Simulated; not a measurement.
# Si2SrIr2, r2SCAN: a self-consistent calculation at fixed positions

Program: an electronic-structure code (development build), plane waves with its own PAW datasets. The cell is a known structure type with other elements put in, then strained and with its atoms displaced. It was generated, and needn't be a real material.

## Input

Lengths are in Å, energies in eV and positions fractional. Keys for the starting density, mixing and convergence are left out.

```yaml
crystal:
  lattice:
    - [0.015596, 4.323381, -0.045642]
    - [4.2824, 0.015596, 0.013051]
    - [2.134045, 2.221781, -4.785938]
  atoms:
    - { symbol: Si, position: [0.316061, 0.380668, 0.262347] }
    - { symbol: Si, position: [0.612657, 0.636893, 0.757302] }
    - { symbol: Sr, position: [0.977791, 0.067155, 0.010571] }
    - { symbol: Ir, position: [0.754128, 0.221311, 0.516628] }
    - { symbol: Ir, position: [0.259259, 0.72382, 0.523342] }
kpoints:
  mp_grid: { grid: [5, 5, 4], shift: [0.5, 0.5, 0.5] }
magnetization:
  spin_polarized: false
scf:
  occupations: { method: methfessel_paxton, width: 0.255 }
  lower_state_search: "off"
hamiltonian:
  pseudopotentials: { kind: paw }
  xc: r2scan
basis:
  ecutwfc: 500
```

## Result

- Free energy: -28734.1136 eV per cell, -5746.8227 eV per atom (its zero depends on the PAW datasets)
- Energy extrapolated to zero smearing: -28734.1140 eV per cell
- Valence electrons: 52
- k-points at the start of the run: 50
- Spin: not polarised

Electrons near each atom are the smooth valence density's integral over a sphere (radii in Å: Si 1.40, Sr 1.40, Ir 1.40). The spheres may overlap, only waves up to 11 Å⁻¹ are summed, and the values aren't ionic charges.

| Atom | Electrons |
|---|---|
| Si 1 | 3.93 |
| Si 2 | 3.98 |
| Sr 3 | 8.21 |
| Ir 4 | 16.24 |
| Ir 5 | 16.15 |

Long-wave Fourier components of the smooth valence density, as its integral over the cell times exp(-iG·r), in electrons:

| h k l | d, Å | Re | Im |
|---|---|---|---|
| 0 0 1 | 4.769 | -20.1 | 2.95 |
| 1 0 1 | 3.969 | 4.03 | -0.20 |
| 0 1 0 | 3.916 | 3.12 | -2.34 |
| 1 0 0 | 3.905 | 3.44 | 0.38 |
| 0 1 1 | 3.897 | 1.97 | -2.59 |
| 1 1 1 | 3.053 | -13.7 | -1.45 |
| 1 -1 0 | 3.031 | -13.7 | 7.55 |
| 1 0 2 | 2.588 | 3.59 | 0.41 |
| 1 1 2 | 2.584 | 20.3 | -3.54 |
| 1 -1 1 | 2.581 | 19.3 | -3.89 |
| 0 1 -1 | 2.560 | 4.57 | -1.21 |
| 1 1 0 | 2.559 | 19.9 | 1.08 |
| 0 1 2 | 2.545 | 4.78 | -2.17 |
| 1 -1 -1 | 2.536 | 19.2 | 0.53 |

This state isn't known to be the ground state.
